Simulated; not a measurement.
# Pt3Se3Lu3, revPBE: a self-consistent calculation at fixed positions

Program: an electronic-structure code (development build), plane waves with its own PAW datasets. The cell is a known structure type with other elements put in, at an estimated volume. It was generated, and needn't be a real material.

## Input

Lengths are in Å, energies in eV and positions fractional. Keys for the starting density, mixing and convergence are left out.

```yaml
crystal:
  lattice:
    - [7.701168, 0.0, 0.0]
    - [-3.850584, 6.669409, 0.0]
    - [0.0, 0.0, 4.232351]
  atoms:
    - { symbol: Pt, position: [0.3333, 0.6667, 0.5] }
    - { symbol: Pt, position: [0.6667, 0.3333, 0.5] }
    - { symbol: Se, position: [0.2414, 0.0, 0.5] }
    - { symbol: Se, position: [0.7586, 0.7586, 0.5] }
    - { symbol: Se, position: [0.0, 0.2414, 0.5] }
    - { symbol: Pt, position: [0.0, 0.0, 0.0] }
    - { symbol: Lu, position: [0.58663, 0.0, 0.0] }
    - { symbol: Lu, position: [0.41337, 0.41337, 0.0] }
    - { symbol: Lu, position: [0.0, 0.58663, 0.0] }
kpoints:
  mp_grid: { grid: [3, 3, 4], shift: [0.0, 0.0, 0.5] }
magnetization:
  spin_polarized: false
scf:
  occupations: { method: methfessel_paxton, width: 0.0641 }
  lower_state_search: "off"
hamiltonian:
  pseudopotentials: { kind: paw }
  xc: revpbe
basis:
  ecutwfc: 420
```

## Result

- Free energy: -98248.5542 eV per cell, -10916.5060 eV per atom (its zero depends on the PAW datasets)
- Energy extrapolated to zero smearing: -98248.5543 eV per cell
- Valence electrons: 177
- k-points at the start of the run: 8
- Spin: not polarised

Electrons near each atom are the smooth valence density's integral over a sphere (radii in Å: Pt 1.40, Se 1.40, Lu 1.40). The spheres may overlap, only waves up to 11 Å⁻¹ are summed, and the values aren't ionic charges.

| Atom | Electrons |
|---|---|
| Pt 1 | 16.81 |
| Pt 2 | 16.81 |
| Se 3 | 14.83 |
| Se 4 | 14.83 |
| Se 5 | 14.83 |
| Pt 6 | 16.80 |
| Lu 7 | 22.60 |
| Lu 8 | 22.60 |
| Lu 9 | 22.60 |

Long-wave Fourier components of the smooth valence density, as its integral over the cell times exp(-iG·r), in electrons:

| h k l | d, Å | Re | Im |
|---|---|---|---|
| 1 -1 0 | 6.669 | -0.03 | 0.00 |
| 0 0 1 | 4.232 | 7.60 | 0.00 |
| 1 1 0 | 3.851 | 4.54 | 13.7 |
| 1 -2 0 | 3.851 | 4.54 | 13.7 |
| 2 -1 0 | 3.851 | 4.54 | -13.7 |
| 0 1 1 | 3.574 | -1.54 | 0.00 |
| 0 1 -1 | 3.574 | -1.54 | 0.00 |
| 1 0 1 | 3.574 | -1.54 | 0.00 |
| 1 0 -1 | 3.574 | -1.54 | 0.00 |
| 1 -1 1 | 3.574 | -1.52 | 0.00 |
| 1 -1 -1 | 3.574 | -1.52 | 0.00 |
| 0 2 0 | 3.335 | 23.4 | 0.00 |
| 2 0 0 | 3.335 | 23.4 | 0.00 |
| 2 -2 0 | 3.335 | 23.4 | 0.00 |

This state isn't known to be the ground state.
